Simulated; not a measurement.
# S9TlNb4, r2SCAN: a self-consistent calculation at fixed positions

Program: an electronic-structure code (development build), plane waves with its own PAW datasets. The cell is a crystal's, with a point defect. It was generated, and needn't be a real material.

## Input

Lengths are in Å, energies in eV and positions fractional. Keys for the starting density, mixing and convergence are left out.

```yaml
crystal:
  lattice:
    - [0.099064, 3.482061, -0.033223]
    - [9.112111, -1.478967, 0.203535]
    - [1.976153, 0.144804, -8.07316]
  atoms:
    - { symbol: S, position: [0.283356, 0.504592, 0.650029] }
    - { symbol: S, position: [0.762716, 0.478284, 0.318674] }
    - { symbol: Tl, position: [0.989978, 0.993879, 0.022064] }
    - { symbol: S, position: [0.551214, 0.990947, 0.49928] }
    - { symbol: Nb, position: [0.215158, 0.297677, 0.5108] }
    - { symbol: Nb, position: [0.906621, 0.658706, 0.501656] }
    - { symbol: S, position: [0.656671, 0.184676, 0.691925] }
    - { symbol: S, position: [0.413437, 0.822507, 0.354524] }
    - { symbol: S, position: [0.725095, 0.30885, 0.01018] }
    - { symbol: S, position: [0.333058, 0.678468, 0.996245] }
    - { symbol: Nb, position: [0.758116, 0.592608, 0.843515] }
    - { symbol: Nb, position: [0.180591, 0.398373, 0.130203] }
    - { symbol: S, position: [0.92455, 0.833111, 0.672157] }
    - { symbol: S, position: [0.098574, 0.149926, 0.331906] }
kpoints:
  mp_grid: { grid: [5, 2, 3], shift: [0.0, 0.5, 0.5] }
magnetization:
  spin_polarized: false
scf:
  occupations: { method: fermi_dirac }
  lower_state_search: "off"
hamiltonian:
  pseudopotentials: { kind: paw }
  xc: r2scan
basis:
  ecutwfc: 500
```

## Result

- Free energy: -37873.0677 eV per cell, -2705.2191 eV per atom (its zero depends on the PAW datasets)
- Energy extrapolated to zero smearing: -37872.9268 eV per cell
- Valence electrons: 119
- k-points at the start of the run: 15
- Spin: not polarised

Electrons near each atom are the smooth valence density's integral over a sphere (radii in Å: S 1.32, Tl 1.40, Nb 1.40). The spheres may overlap, only waves up to 11 Å⁻¹ are summed, and the values aren't ionic charges.

| Atom | Electrons |
|---|---|
| S 1 | 5.82 |
| S 2 | 5.61 |
| Tl 3 | 11.15 |
| S 4 | 5.38 |
| Nb 5 | 11.64 |
| Nb 6 | 11.81 |
| S 7 | 5.47 |
| S 8 | 5.59 |
| S 9 | 5.80 |
| S 10 | 5.57 |
| Nb 11 | 11.66 |
| Nb 12 | 11.85 |
| S 13 | 5.55 |
| S 14 | 5.59 |

Long-wave Fourier components of the smooth valence density, as its integral over the cell times exp(-iG·r), in electrons:

| h k l | d, Å | Re | Im |
|---|---|---|---|
| 0 1 0 | 8.935 | -16.9 | -1.69 |
| 0 0 1 | 8.110 | -7.60 | 0.59 |
| 0 1 1 | 6.782 | -9.64 | -3.61 |
| 0 1 -1 | 5.446 | 9.68 | 1.80 |
| 0 2 0 | 4.467 | 1.88 | -1.49 |
| 0 2 1 | 4.330 | 28.7 | 1.21 |
| 0 0 2 | 4.055 | 21.8 | -4.33 |
| 0 1 2 | 4.037 | -5.94 | -0.06 |
| 0 2 -1 | 3.597 | 1.65 | 5.03 |
| 1 0 0 | 3.446 | 15.3 | -0.03 |
| 0 1 -2 | 3.424 | 13.9 | -0.29 |
| 0 2 2 | 3.391 | 10.8 | -0.34 |
| 1 -1 0 | 3.381 | 12.4 | -0.27 |
| 1 0 1 | 3.246 | -8.75 | 0.38 |

This state isn't known to be the ground state.
